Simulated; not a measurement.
# Cl4Os, BLYP: a self-consistent calculation at fixed positions

Program: an electronic-structure code (development build), plane waves with its own PAW datasets. The cell is strained, with displaced atoms. It was generated, and needn't be a real material.

## Input

Lengths are in Å, energies in eV and positions fractional. Keys for the starting density, mixing and convergence are left out.

```yaml
crystal:
  lattice:
    - [4.039172, 4.208434, -0.014733]
    - [4.016575, -4.186915, -0.013027]
    - [0.012464, 0.000729, -3.648957]
  atoms:
    - { symbol: Cl, position: [0.203291, 0.817652, 0.496815] }
    - { symbol: Cl, position: [0.788253, 0.206409, 0.456815] }
    - { symbol: Os, position: [0.011966, 0.997204, 0.953246] }
    - { symbol: Cl, position: [0.289425, 0.264228, 0.004703] }
    - { symbol: Cl, position: [0.684943, 0.764742, 0.050081] }
kpoints:
  mp_grid: { grid: [3, 3, 5], shift: [0.0, 0.0, 0.5] }
magnetization:
  spin_polarized: false
scf:
  occupations: { method: fermi_dirac }
  lower_state_search: "off"
hamiltonian:
  pseudopotentials: { kind: paw }
  xc: blyp
basis:
  ecutwfc: 420
```

## Result

- Free energy: -15749.1732 eV per cell, -3149.8346 eV per atom (its zero depends on the PAW datasets)
- Energy extrapolated to zero smearing: -15749.0706 eV per cell
- Valence electrons: 44
- k-points at the start of the run: 23
- Spin: not polarised

Electrons near each atom are the smooth valence density's integral over a sphere (radii in Å: Cl 1.28, Os 1.40). The spheres may overlap, only waves up to 11 Å⁻¹ are summed, and the values aren't ionic charges.

| Atom | Electrons |
|---|---|
| Cl 1 | 6.25 |
| Cl 2 | 6.15 |
| Os 3 | 14.77 |
| Cl 4 | 6.26 |
| Cl 5 | 6.20 |

Long-wave Fourier components of the smooth valence density, as its integral over the cell times exp(-iG·r), in electrons:

| h k l | d, Å | Re | Im |
|---|---|---|---|
| 1 0 0 | 5.828 | 12.7 | -1.15 |
| 0 1 0 | 5.797 | 17.3 | -0.09 |
| 1 -1 0 | 4.198 | 12.7 | -0.30 |
| 1 1 0 | 4.028 | 11.5 | -1.04 |
| 0 0 1 | 3.649 | 10.0 | 0.38 |
| 1 0 1 | 3.100 | 6.74 | 1.90 |
| 0 1 1 | 3.095 | 6.53 | 2.35 |
| 1 0 -1 | 3.086 | 2.71 | -3.82 |
| 0 1 -1 | 3.082 | 6.34 | -2.20 |
| 2 0 0 | 2.914 | -2.28 | -2.51 |
| 0 2 0 | 2.898 | -2.72 | 2.24 |
| 1 -1 1 | 2.754 | 19.2 | 2.91 |
| 1 -1 -1 | 2.753 | 17.2 | -1.51 |
| 1 1 1 | 2.713 | -3.68 | 2.40 |

This state isn't known to be the ground state.
